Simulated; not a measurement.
# HLiSrMn6, r2SCAN: a self-consistent calculation at fixed positions

Program: an electronic-structure code (development build), plane waves with its own PAW datasets. The cell is a crystal's, with a point defect. It was generated, and needn't be a real material.

## Input

Lengths are in Å, energies in eV and positions fractional. Keys for the starting density, mixing and convergence are left out.

```yaml
crystal:
  lattice:
    - [0.072356, 4.008963, 4.169375]
    - [3.945653, 0.220976, 4.020755]
    - [4.048524, 3.963214, 0.118105]
  atoms:
    - { symbol: H, position: [0.992657, 0.994113, 0.009211] }
    - { symbol: Li, position: [0.263211, 0.257005, 0.236172] }
    - { symbol: Sr, position: [0.743551, 0.758959, 0.766076] }
    - { symbol: Mn, position: [0.769043, 0.228191, 0.214276] }
    - { symbol: Mn, position: [0.216563, 0.781002, 0.218418] }
    - { symbol: Mn, position: [0.207555, 0.779567, 0.791808] }
    - { symbol: Mn, position: [0.764965, 0.203886, 0.791604] }
    - { symbol: Mn, position: [0.231244, 0.208972, 0.779324] }
    - { symbol: Mn, position: [0.752868, 0.788859, 0.228851] }
kpoints:
  mp_grid: { grid: [4, 4, 4], shift: [0.5, 0.0, 0.0] }
magnetization:
  spin_polarized: false
scf:
  occupations: { method: fermi_dirac }
  lower_state_search: "off"
hamiltonian:
  pseudopotentials: { kind: paw }
  xc: r2scan
total_charge: -2
basis:
  ecutwfc: 500
```

## Result

- Free energy: -27160.9800 eV per cell, -3017.8867 eV per atom (its zero depends on the PAW datasets)
- Energy extrapolated to zero smearing: -27160.7334 eV per cell
- Valence electrons: 106
- k-points at the start of the run: 32
- Spin: not polarised

Electrons near each atom are the smooth valence density's integral over a sphere (radii in Å: H 0.66, Li 1.40, Sr 1.40, Mn 1.40). The spheres may overlap, only waves up to 11 Å⁻¹ are summed, and the values aren't ionic charges.

| Atom | Electrons |
|---|---|
| H 1 | 0.87 |
| Li 2 | 3.13 |
| Sr 3 | 8.73 |
| Mn 4 | 14.87 |
| Mn 5 | 14.91 |
| Mn 6 | 14.89 |
| Mn 7 | 14.94 |
| Mn 8 | 14.83 |
| Mn 9 | 14.83 |

Long-wave Fourier components of the smooth valence density, as its integral over the cell times exp(-iG·r), in electrons:

| h k l | d, Å | Re | Im |
|---|---|---|---|
| 1 1 1 | 4.727 | 13.2 | -4.04 |
| 1 0 0 | 4.609 | 10.8 | 5.27 |
| 0 0 1 | 4.542 | 17.6 | 4.03 |
| 0 1 0 | 4.383 | 17.3 | 4.61 |
| 1 1 0 | 4.029 | 17.4 | 2.88 |
| 0 1 1 | 3.958 | 18.3 | 1.75 |
| 1 0 1 | 3.866 | 17.9 | 1.64 |
| 2 1 1 | 2.889 | -11.9 | -2.58 |
| 1 0 -1 | 2.837 | -10.9 | -1.01 |
| 1 1 2 | 2.830 | -9.94 | -1.74 |
| 1 2 1 | 2.809 | -10.5 | 0.80 |
| 1 -1 0 | 2.705 | -10.5 | -0.81 |
| 0 1 -1 | 2.700 | -9.22 | -2.03 |
| 2 2 1 | 2.467 | -3.65 | 1.53 |

This state isn't known to be the ground state.
